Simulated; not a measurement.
# Bi4Sm2Au2, a composed functional: a self-consistent calculation at fixed positions

Program: an electronic-structure code (development build), plane waves with its own PAW datasets. The cell is strained, with displaced atoms. It was generated, and needn't be a real material.

## Input

Lengths are in Å, energies in eV and positions fractional. Keys for the starting density, mixing and convergence are left out.

```yaml
crystal:
  lattice:
    - [4.548235, -0.005467, -0.002269]
    - [-0.005467, 4.54699, -0.000239]
    - [-0.004809, -0.000506, 9.62915]
  atoms:
    - { symbol: Bi, position: [0.215002, 0.202666, 0.821992] }
    - { symbol: Bi, position: [0.739524, 0.804168, 0.188488] }
    - { symbol: Sm, position: [0.782242, 0.741045, 0.768876] }
    - { symbol: Sm, position: [0.235808, 0.233325, 0.224962] }
    - { symbol: Bi, position: [0.737106, 0.303841, 0.506661] }
    - { symbol: Bi, position: [0.21999, 0.76726, 0.503834] }
    - { symbol: Au, position: [0.705599, 0.252346, 0.015391] }
    - { symbol: Au, position: [0.217765, 0.76069, 0.009508] }
kpoints:
  mp_grid: { grid: [4, 4, 2], shift: [0.5, 0.5, 0.5] }
magnetization:
  spin_polarized: false
scf:
  occupations: { method: fermi_dirac }
  lower_state_search: standard
hamiltonian:
  pseudopotentials: { kind: paw }
  xc: { exchange: r2scan, correlation: pbesol }
basis:
  ecutwfc: 500
```

## Result

- Free energy: -92590.5008 eV per cell, -11573.8126 eV per atom (its zero depends on the PAW datasets)
- Energy extrapolated to zero smearing: -92590.3923 eV per cell
- Valence electrons: 130
- k-points at the start of the run: 16
- Spin: not polarised

Electrons near each atom are the smooth valence density's integral over a sphere (radii in Å: Bi 1.40, Sm 1.40, Au 1.40). The spheres may overlap, only waves up to 11 Å⁻¹ are summed, and the values aren't ionic charges.

| Atom | Electrons |
|---|---|
| Bi 1 | 13.04 |
| Bi 2 | 13.08 |
| Sm 3 | 13.79 |
| Sm 4 | 13.82 |
| Bi 5 | 12.91 |
| Bi 6 | 12.92 |
| Au 7 | 18.04 |
| Au 8 | 18.04 |

Long-wave Fourier components of the smooth valence density, as the integral over the cell of the density times exp(-iG·r), in electrons:

| h k l | d, Å | Re | Im |
|---|---|---|---|
| 0 0 1 | 9.629 | 23.5 | -2.20 |
| 0 0 2 | 4.815 | 14.9 | -6.28 |
| 1 0 0 | 4.548 | 5.19 | -0.09 |
| 0 1 0 | 4.547 | 5.84 | 0.41 |
| 1 0 -1 | 4.114 | 1.69 | -5.62 |
| 0 1 -1 | 4.112 | 10.1 | 0.81 |
| 0 1 1 | 4.112 | 1.54 | -4.04 |
| 1 0 1 | 4.111 | -3.70 | 2.74 |
| 1 0 -2 | 3.308 | -12.3 | -3.73 |
| 0 1 -2 | 3.306 | -11.3 | -0.08 |
| 0 1 2 | 3.306 | 0.52 | -0.68 |
| 1 0 2 | 3.305 | 5.41 | 1.17 |
| 1 -1 0 | 3.220 | -5.47 | -12.8 |
| 1 1 0 | 3.212 | 7.44 | 1.14 |

This state isn't known to be the ground state. Spin polarisation was switched off, and a magnetic state may lie much lower.
